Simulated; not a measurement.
# Fe2As2Mn2, revPBE: a self-consistent calculation at fixed positions

Program: an electronic-structure code (development build), plane waves with its own PAW datasets. The cell is strained, with displaced atoms. It was generated, and needn't be a real material.

## Input

Lengths are in Å, energies in eV and positions fractional. Keys for the starting density, mixing and convergence are left out.

```yaml
crystal:
  lattice:
    - [3.730927, 0.089708, -0.059798]
    - [0.089708, 3.666238, -0.001646]
    - [-0.095774, -0.002637, 5.83599]
  atoms:
    - { symbol: Fe, position: [0.988145, 0.998454, 0.000698] }
    - { symbol: Fe, position: [0.493039, 0.474558, 0.984652] }
    - { symbol: As, position: [0.989722, 0.481492, 0.7404] }
    - { symbol: As, position: [0.47839, 0.000686, 0.250075] }
    - { symbol: Mn, position: [0.023611, 0.520247, 0.320552] }
    - { symbol: Mn, position: [0.492209, 0.998611, 0.668693] }
kpoints:
  mp_grid: { grid: [5, 5, 3], shift: [0.5, 0.5, 0.5] }
magnetization:
  spin_polarized: false
scf:
  occupations: { method: fermi_dirac }
  lower_state_search: "off"
hamiltonian:
  pseudopotentials: { kind: paw }
  xc: revpbe
basis:
  ecutwfc: 420
```

## Result

- Free energy: -26492.0355 eV per cell, -4415.3393 eV per atom (its zero depends on the PAW datasets)
- Energy extrapolated to zero smearing: -26491.8693 eV per cell
- Valence electrons: 92
- k-points at the start of the run: 38
- Spin: not polarised

Electrons near each atom are the smooth valence density's integral over a sphere (radii in Å: Fe 1.40, As 1.40, Mn 1.40). The spheres may overlap, only waves up to 11 Å⁻¹ are summed, and the values aren't ionic charges.

| Atom | Electrons |
|---|---|
| Fe 1 | 16.33 |
| Fe 2 | 16.33 |
| As 3 | 14.61 |
| As 4 | 14.61 |
| Mn 5 | 14.56 |
| Mn 6 | 14.56 |

Long-wave Fourier components of the smooth valence density, as its integral over the cell times exp(-iG·r), in electrons:

| h k l | d, Å | Re | Im |
|---|---|---|---|
| 0 0 1 | 5.834 | 15.8 | 0.89 |
| 1 0 0 | 3.726 | -0.06 | -2.74 |
| 0 1 0 | 3.663 | 0.33 | -1.69 |
| 1 0 -1 | 3.187 | 3.14 | 0.83 |
| 0 1 1 | 3.103 | 2.62 | -5.09 |
| 0 1 -1 | 3.102 | -2.34 | 0.47 |
| 1 0 1 | 3.095 | -2.87 | 1.66 |
| 0 0 2 | 2.917 | -9.04 | 0.10 |
| 1 1 0 | 2.678 | -16.1 | 2.29 |
| 1 -1 0 | 2.551 | -15.8 | -1.50 |
| 1 1 -1 | 2.455 | 25.5 | 1.19 |
| 1 1 1 | 2.413 | 30.9 | 3.08 |
| 1 -1 -1 | 2.357 | 28.8 | -1.54 |
| 1 0 -2 | 2.334 | -1.52 | -9.05 |

This state isn't known to be the ground state.
